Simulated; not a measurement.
# Se4Si2, PBE: a self-consistent calculation at fixed positions

Program: an electronic-structure code (development build), plane waves with its own PAW datasets. The cell is disordered. It was generated, and needn't be a real material.

## Input

Lengths are in Å, energies in eV and positions fractional. Keys for the starting density, mixing and convergence are left out.

```yaml
crystal:
  lattice:
    - [5.304566, 0.070624, -0.30916]
    - [1.085004, 5.750839, 0.329272]
    - [-0.236777, -1.122356, 6.22709]
  atoms:
    - { symbol: Se, position: [0.871029, 0.573841, 0.741147] }
    - { symbol: Se, position: [0.445479, 0.746179, 0.294234] }
    - { symbol: Se, position: [0.012083, 0.423069, 0.246669] }
    - { symbol: Se, position: [0.449089, 0.339741, 0.912927] }
    - { symbol: Si, position: [0.580545, 0.231742, 0.431898] }
    - { symbol: Si, position: [0.304271, 0.857342, 0.774569] }
kpoints:
  mp_grid: { grid: [4, 3, 3], shift: [0.0, 0.0, 0.0] }
magnetization:
  spin_polarized: false
scf:
  occupations: { method: fermi_dirac }
  lower_state_search: "off"
hamiltonian:
  pseudopotentials: { kind: paw }
  xc: pbe
basis:
  ecutwfc: 420
```

## Result

- Free energy: -23142.7805 eV per cell, -3857.1301 eV per atom (its zero depends on the PAW datasets)
- Energy extrapolated to zero smearing: -23142.6934 eV per cell
- Valence electrons: 72
- k-points at the start of the run: 19
- Spin: not polarised

Electrons near each atom are the smooth valence density's integral over a sphere (radii in Å: Se 1.40, Si 1.40). The spheres may overlap, only waves up to 11 Å⁻¹ are summed, and the values aren't ionic charges.

| Atom | Electrons |
|---|---|
| Se 1 | 14.58 |
| Se 2 | 14.62 |
| Se 3 | 14.53 |
| Se 4 | 14.61 |
| Si 5 | 2.51 |
| Si 6 | 2.50 |

Long-wave Fourier components of the smooth valence density, as its integral over the cell times exp(-iG·r), in electrons:

| h k l | d, Å | Re | Im |
|---|---|---|---|
| 0 0 1 | 6.264 | 5.72 | -4.80 |
| 0 1 0 | 5.715 | -31.1 | 1.42 |
| 1 0 0 | 5.198 | -5.79 | -1.14 |
| 0 1 -1 | 4.473 | -9.54 | -9.13 |
| 1 1 0 | 4.257 | -14.6 | -8.89 |
| 1 0 -1 | 4.155 | 4.28 | -5.18 |
| 0 1 1 | 4.009 | -1.09 | -13.6 |
| 1 0 1 | 3.861 | -15.9 | -2.30 |
| 1 1 -1 | 3.780 | 17.4 | 14.4 |
| 1 -1 0 | 3.534 | -10.2 | -2.88 |
| 1 1 1 | 3.308 | -14.0 | 9.06 |
| 0 0 2 | 3.132 | -26.8 | 15.2 |
| 1 -1 1 | 3.101 | 38.6 | 5.71 |
| 1 -1 -1 | 3.056 | -21.2 | -20.5 |

This state isn't known to be the ground state.
